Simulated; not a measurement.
# Se4As4Nd4, r2SCAN: a self-consistent calculation at fixed positions

Program: an electronic-structure code (development build), plane waves with its own PAW datasets. The cell matches entry 7222850 of the Crystallography Open Database, at 1.030 times its volume per atom.

## Input

Lengths are in Å, energies in eV and positions fractional. Keys for the starting density, mixing and convergence are left out.

```yaml
crystal:
  lattice:
    - [4.075984, 0.0, 0.0]
    - [0.0, 4.076489, 0.0]
    - [0.0, 0.0, 17.820691]
  atoms:
    - { symbol: Se, position: [0.248, 0.7465, 0.18591] }
    - { symbol: Se, position: [0.252, 0.7535, 0.68591] }
    - { symbol: Se, position: [0.752, 0.2535, 0.81409] }
    - { symbol: Se, position: [0.748, 0.2465, 0.31409] }
    - { symbol: As, position: [0.2362, 0.2638, 0.99997] }
    - { symbol: As, position: [0.2638, 0.2362, 0.49997] }
    - { symbol: As, position: [0.7638, 0.7362, 3.0e-05] }
    - { symbol: As, position: [0.7362, 0.7638, 0.50003] }
    - { symbol: Nd, position: [0.2454, 0.7444, 0.35971] }
    - { symbol: Nd, position: [0.2546, 0.7556, 0.85971] }
    - { symbol: Nd, position: [0.7546, 0.2556, 0.64029] }
    - { symbol: Nd, position: [0.7454, 0.2444, 0.14029] }
kpoints:
  mp_grid: { grid: [5, 5, 1], shift: [0.5, 0.5, 0.5] }
magnetization:
  spin_polarized: false
scf:
  occupations: { method: gaussian, width: 0.1022 }
  lower_state_search: standard
hamiltonian:
  pseudopotentials: { kind: paw }
  xc: r2scan
basis:
  ecutwfc: 500
```

## Result

- Free energy: -70759.2825 eV per cell, -5896.6069 eV per atom (its zero depends on the PAW datasets)
- Energy extrapolated to zero smearing: -70759.0707 eV per cell
- Valence electrons: 180
- k-points at the start of the run: 13
- Spin: not polarised

Electrons near each atom are the smooth valence density's integral over a sphere (radii in Å: Se 1.40, As 1.40, Nd 1.40). The spheres may overlap, only waves up to 11 Å⁻¹ are summed, and the values aren't ionic charges.

| Atom | Electrons |
|---|---|
| Se 1 | 15.14 |
| Se 2 | 15.14 |
| Se 3 | 15.14 |
| Se 4 | 15.14 |
| As 5 | 13.90 |
| As 6 | 13.90 |
| As 7 | 13.90 |
| As 8 | 13.90 |
| Nd 9 | 11.44 |
| Nd 10 | 11.44 |
| Nd 11 | 11.44 |
| Nd 12 | 11.44 |

Long-wave Fourier components of the smooth valence density, as its integral over the cell times exp(-iG·r), in electrons:

| h k l | d, Å | Re | Im |
|---|---|---|---|
| 0 0 2 | 8.910 | 5.03 | 0.00 |
| 0 0 4 | 4.455 | 11.7 | 0.00 |
| 0 1 1 | 3.974 | -3.73 | 0.00 |
| 0 1 -1 | 3.974 | -3.73 | 0.00 |
| 1 0 1 | 3.973 | 3.68 | 0.00 |
| 1 0 -1 | 3.973 | 3.68 | 0.00 |
| 0 1 2 | 3.707 | 3.67 | 0.00 |
| 0 1 -2 | 3.707 | -3.67 | 0.00 |
| 1 0 2 | 3.707 | -3.63 | 0.00 |
| 1 0 -2 | 3.707 | 3.63 | 0.00 |
| 0 1 3 | 3.361 | -3.68 | 0.00 |
| 0 1 -3 | 3.361 | -3.68 | 0.00 |
| 1 0 3 | 3.361 | 3.94 | 0.00 |
| 1 0 -3 | 3.361 | 3.94 | 0.00 |

This state isn't known to be the ground state.
